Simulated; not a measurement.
# Cl10Sb2, a composed functional: a self-consistent calculation at fixed positions

Program: an electronic-structure code (development build), plane waves with its own PAW datasets. The cell matches entry 4124672 of the Crystallography Open Database, at 0.987 times its volume per atom.

## Input

Lengths are in Å, energies in eV and positions fractional. Keys for the starting density, mixing and convergence are left out.

```yaml
crystal:
  lattice:
    - [3.728432, 6.457833, 0.0]
    - [-3.728432, 6.457833, 0.0]
    - [0.0, 0.0, 7.974563]
  atoms:
    - { symbol: Cl, position: [0.3333, 0.3334, 0.542] }
    - { symbol: Cl, position: [0.6666, 0.6667, 0.042] }
    - { symbol: Cl, position: [0.3333, 0.3334, 0.958] }
    - { symbol: Cl, position: [0.6667, 0.6667, 0.458] }
    - { symbol: Sb, position: [0.3333, 0.3334, 0.25] }
    - { symbol: Sb, position: [0.6666, 0.6667, 0.75] }
    - { symbol: Cl, position: [0.157, 0.157, 0.25] }
    - { symbol: Cl, position: [0.843, 0.314, 0.75] }
    - { symbol: Cl, position: [0.686, 0.157, 0.25] }
    - { symbol: Cl, position: [0.843, 0.843, 0.75] }
    - { symbol: Cl, position: [0.157, 0.686, 0.25] }
    - { symbol: Cl, position: [0.314, 0.843, 0.75] }
kpoints:
  mp_grid: { grid: [3, 3, 3], shift: [0.0, 0.0, 0.0] }
magnetization:
  spin_polarized: false
scf:
  occupations: { method: fermi_dirac }
  lower_state_search: "off"
hamiltonian:
  pseudopotentials: { kind: paw }
  xc: { exchange: rpw86, correlation: none }
basis:
  ecutwfc: 420
```

## Result

- Free energy: -23694.7877 eV per cell, -1974.5656 eV per atom (its zero depends on the PAW datasets)
- Energy extrapolated to zero smearing: -23694.7876 eV per cell
- Valence electrons: 100
- k-points at the start of the run: 14
- Spin: not polarised

Electrons near each atom are the smooth valence density's integral over a sphere (radii in Å: Cl 1.28, Sb 1.40). The spheres may overlap, only waves up to 11 Å⁻¹ are summed, and the values aren't ionic charges.

| Atom | Electrons |
|---|---|
| Cl 1 | 6.21 |
| Cl 2 | 6.21 |
| Cl 3 | 6.21 |
| Cl 4 | 6.21 |
| Sb 5 | 13.34 |
| Sb 6 | 13.34 |
| Cl 7 | 6.20 |
| Cl 8 | 6.20 |
| Cl 9 | 6.20 |
| Cl 10 | 6.20 |
| Cl 11 | 6.20 |
| Cl 12 | 6.20 |

Long-wave Fourier components of the smooth valence density, as its integral over the cell times exp(-iG·r), in electrons:

| h k l | d, Å | Re | Im |
|---|---|---|---|
| 0 1 0 | 6.458 | -16.3 | 0.01 |
| 1 0 0 | 6.458 | -16.3 | -0.01 |
| 1 1 0 | 6.458 | -16.3 | 0.00 |
| 0 1 1 | 5.019 | -23.4 | 0.00 |
| 0 1 -1 | 5.019 | 23.4 | 0.00 |
| 1 0 1 | 5.019 | -23.4 | -0.01 |
| 1 0 -1 | 5.019 | 23.4 | 0.00 |
| 1 1 1 | 5.019 | 23.4 | 0.00 |
| 1 1 -1 | 5.019 | -23.4 | 0.00 |
| 0 0 2 | 3.987 | -32.0 | 0.00 |
| 1 -1 0 | 3.728 | 29.0 | 0.02 |
| 1 2 0 | 3.728 | 29.0 | -0.01 |
| 2 1 0 | 3.728 | 29.0 | 0.01 |
| 0 1 2 | 3.393 | -3.15 | 0.00 |

This state isn't known to be the ground state.
